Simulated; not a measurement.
# Li6As6Te, PBE: a self-consistent calculation at fixed positions

Program: an electronic-structure code (development build), plane waves with its own PAW datasets. The cell is a known structure type with other elements put in, at an estimated volume. It was generated, and needn't be a real material.

## Input

Lengths are in Å, energies in eV and positions fractional. Keys for the starting density, mixing and convergence are left out.

```yaml
crystal:
  lattice:
    - [4.578267, 2.643259, 2.680003]
    - [-4.578267, 2.643259, 2.680003]
    - [0.0, -5.286529, 2.680003]
  atoms:
    - { symbol: Li, position: [0.12, 0.99, 0.68] }
    - { symbol: Li, position: [0.68, 0.12, 0.99] }
    - { symbol: Li, position: [0.99, 0.68, 0.12] }
    - { symbol: Li, position: [0.88, 0.01, 0.32] }
    - { symbol: Li, position: [0.32, 0.88, 0.01] }
    - { symbol: Li, position: [0.01, 0.32, 0.88] }
    - { symbol: As, position: [0.36, 0.24, 0.97] }
    - { symbol: As, position: [0.97, 0.36, 0.24] }
    - { symbol: As, position: [0.24, 0.97, 0.36] }
    - { symbol: As, position: [0.64, 0.76, 0.03] }
    - { symbol: As, position: [0.03, 0.64, 0.76] }
    - { symbol: As, position: [0.76, 0.03, 0.64] }
    - { symbol: Te, position: [0.0, 0.0, 0.0] }
kpoints:
  mp_grid: { grid: [3, 3, 3], shift: [0.5, 0.5, 0.5] }
magnetization:
  spin_polarized: false
scf:
  occupations: { method: gaussian, width: 0.054 }
  lower_state_search: "off"
hamiltonian:
  pseudopotentials: { kind: paw }
  xc: pbe
basis:
  ecutwfc: 420
```

## Result

- Free energy: -37327.5290 eV per cell, -2871.3484 eV per atom (its zero depends on the PAW datasets)
- Energy extrapolated to zero smearing: -37327.5187 eV per cell
- Valence electrons: 124
- k-points at the start of the run: 6
- Spin: not polarised

Electrons near each atom are the smooth valence density's integral over a sphere (radii in Å: Li 1.40, As 1.40, Te 1.40). The spheres may overlap, only waves up to 11 Å⁻¹ are summed, and the values aren't ionic charges.

| Atom | Electrons |
|---|---|
| Li 1 | 4.80 |
| Li 2 | 4.80 |
| Li 3 | 4.80 |
| Li 4 | 4.80 |
| Li 5 | 4.80 |
| Li 6 | 4.80 |
| As 7 | 14.38 |
| As 8 | 14.38 |
| As 9 | 14.38 |
| As 10 | 14.38 |
| As 11 | 14.38 |
| As 12 | 14.38 |
| Te 13 | 15.43 |

Long-wave Fourier components of the smooth valence density, as its integral over the cell times exp(-iG·r), in electrons:

| h k l | d, Å | Re | Im |
|---|---|---|---|
| 0 1 0 | 5.646 | 30.7 | 0.00 |
| 1 0 0 | 5.646 | 30.7 | 0.00 |
| 0 0 1 | 5.646 | 30.7 | 0.00 |
| 0 1 -1 | 4.578 | 5.25 | 0.00 |
| 1 0 -1 | 4.578 | 5.25 | 0.00 |
| 1 -1 0 | 4.578 | 5.25 | 0.00 |
| 0 1 1 | 3.586 | -9.96 | 0.00 |
| 1 1 0 | 3.586 | -9.96 | 0.00 |
| 1 0 1 | 3.586 | -9.96 | 0.00 |
| 1 1 -1 | 3.556 | 20.8 | 0.00 |
| 1 -1 1 | 3.556 | 20.8 | 0.00 |
| 1 -1 -1 | 3.556 | 20.8 | 0.00 |
| 0 2 0 | 2.823 | 5.57 | 0.00 |
| 2 0 0 | 2.823 | 5.57 | 0.00 |

This state isn't known to be the ground state.
